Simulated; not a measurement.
# Li2PbAg, a composed functional: a self-consistent calculation at fixed positions

Program: an electronic-structure code (development build), plane waves with its own PAW datasets. The cell is a known structure type with other elements put in, at an estimated volume. It was generated, and needn't be a real material.

## Input

Lengths are in Å, energies in eV and positions fractional. Keys for the starting density, mixing and convergence are left out.

```yaml
crystal:
  lattice:
    - [0.0, 3.396946, 3.396946]
    - [3.396946, 0.0, 3.396946]
    - [3.396946, 3.396946, 0.0]
  atoms:
    - { symbol: Li, position: [0.25, 0.25, 0.25] }
    - { symbol: Li, position: [0.75, 0.75, 0.75] }
    - { symbol: Pb, position: [0.5, 0.5, 0.5] }
    - { symbol: Ag, position: [0.0, 0.0, 0.0] }
kpoints:
  mp_grid: { grid: [5, 5, 5], shift: [0.0, 0.0, 0.0] }
magnetization:
  spin_polarized: false
scf:
  occupations: { method: fermi_dirac }
  lower_state_search: "off"
hamiltonian:
  pseudopotentials: { kind: paw }
  xc: { exchange: r2scan, correlation: pbe }
basis:
  ecutwfc: 500
```

## Result

- Free energy: -19933.7789 eV per cell, -4983.4447 eV per atom (its zero depends on the PAW datasets)
- Energy extrapolated to zero smearing: -19933.7601 eV per cell
- Valence electrons: 39
- k-points at the start of the run: 10
- Spin: not polarised

Electrons near each atom are the smooth valence density's integral over a sphere (radii in Å: Li 1.40, Pb 1.40, Ag 1.40). The spheres may overlap, only waves up to 11 Å⁻¹ are summed, and the values aren't ionic charges.

| Atom | Electrons |
|---|---|
| Li 1 | 2.66 |
| Li 2 | 2.66 |
| Pb 3 | 12.04 |
| Ag 4 | 17.94 |

Long-wave Fourier components of the smooth valence density, as the integral over the cell of the density times exp(-iG·r), in electrons:

| h k l | d, Å | Re | Im |
|---|---|---|---|
| 0 0 1 | 3.922 | 5.34 | 0.00 |
| 0 1 0 | 3.922 | 5.34 | 0.00 |
| 1 0 0 | 3.922 | 5.34 | 0.00 |
| 1 1 1 | 3.922 | 5.34 | 0.00 |
| 0 1 1 | 3.397 | 18.3 | 0.00 |
| 1 0 1 | 3.397 | 18.3 | 0.00 |
| 1 1 0 | 3.397 | 18.3 | 0.00 |
| 0 1 -1 | 2.402 | 19.3 | 0.00 |
| 1 0 -1 | 2.402 | 19.3 | 0.00 |
| 1 1 2 | 2.402 | 19.3 | 0.00 |
| 1 2 1 | 2.402 | 19.3 | 0.00 |
| 1 -1 0 | 2.402 | 19.3 | 0.00 |
| 2 1 1 | 2.402 | 19.3 | 0.00 |
| 0 1 2 | 2.048 | 4.24 | 0.00 |

This state isn't known to be the ground state.
